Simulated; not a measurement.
# Co2O4H2, r2SCAN +U: a self-consistent calculation at fixed positions

Program: an electronic-structure code (development build), plane waves with its own PAW datasets. The cell is a known structure type with other elements put in, at an estimated volume. It was generated, and needn't be a real material.

## Input

Lengths are in Å, energies in eV and positions fractional. Keys for the starting density, mixing and convergence are left out.

```yaml
crystal:
  lattice:
    - [4.95449666, 0.0, 0.0]
    - [0.0, 4.44770738, 0.0]
    - [0.0, 0.0, 3.00461119]
  atoms:
    - { symbol: Co, position: [0.0, 0.29, 0.0] }
    - { symbol: Co, position: [0.5, 0.71, 0.5] }
    - { symbol: O, position: [0.35, 0.475, 0.0] }
    - { symbol: O, position: [0.85, 0.525, 0.5] }
    - { symbol: O, position: [0.648, 0.007, 0.0] }
    - { symbol: O, position: [0.148, 0.993, 0.5] }
    - { symbol: H, position: [0.529, 0.22, 0.0] }
    - { symbol: H, position: [0.029, 0.78, 0.5] }
kpoints:
  mp_grid: { grid: [4, 4, 6], shift: [0.0, 0.5, 0.0] }
magnetization:
  spin_polarized: false
scf:
  occupations: { method: fermi_dirac }
  lower_state_search: "off"
hamiltonian:
  pseudopotentials: { kind: paw }
  xc: r2scan
  hubbard:
    projectors: all-electron-ortho-atomic
    sites: [{ species: Co, l: d, u_eff: 4.6 }]
basis:
  ecutwfc: 500
```

## Result

- Free energy: -12562.6793 eV per cell, -1570.3349 eV per atom (its zero depends on the PAW datasets)
- Energy extrapolated to zero smearing: -12562.6793 eV per cell
- Valence electrons: 60
- k-points at the start of the run: 24
- Spin: not polarised

Electrons near each atom are the smooth valence density's integral over a sphere (radii in Å: Co 1.39, O 0.95, H 0.66). The spheres may overlap, only waves up to 11 Å⁻¹ are summed, and the values aren't ionic charges.

| Atom | Electrons |
|---|---|
| Co 1 | 16.77 |
| Co 2 | 16.77 |
| O 3 | 5.71 |
| O 4 | 5.71 |
| O 5 | 5.73 |
| O 6 | 5.73 |
| H 7 | 0.80 |
| H 8 | 0.80 |

Eigenvalues of the Hubbard occupation matrices (for one spin):

- Co 1 3d: 0.30 0.30 0.99 0.99 1.00
- Co 2 3d: 0.30 0.30 0.99 0.99 1.00

Long-wave Fourier components of the smooth valence density, as the integral over the cell of the density times exp(-iG·r), in electrons:

| h k l | d, Å | Re | Im |
|---|---|---|---|
| 0 1 0 | 4.448 | -6.70 | 0.00 |
| 1 1 0 | 3.310 | -0.66 | -22.8 |
| 1 -1 0 | 3.310 | 0.66 | 22.8 |
| 1 0 1 | 2.569 | 12.5 | 0.03 |
| 1 0 -1 | 2.569 | 12.5 | 0.03 |
| 0 1 1 | 2.490 | 0.00 | -24.0 |
| 0 1 -1 | 2.490 | 0.00 | -24.0 |
| 2 0 0 | 2.477 | 18.5 | -0.29 |
| 1 1 1 | 2.225 | -5.41 | 11.0 |
| 1 1 -1 | 2.225 | -5.41 | 11.0 |
| 1 -1 1 | 2.225 | -5.41 | 11.0 |
| 1 -1 -1 | 2.225 | -5.41 | 11.0 |
| 0 2 0 | 2.224 | -5.34 | 0.00 |
| 2 1 0 | 2.164 | -4.81 | -12.7 |

This state isn't known to be the ground state. Spin polarisation was switched off, and a magnetic state may lie much lower.
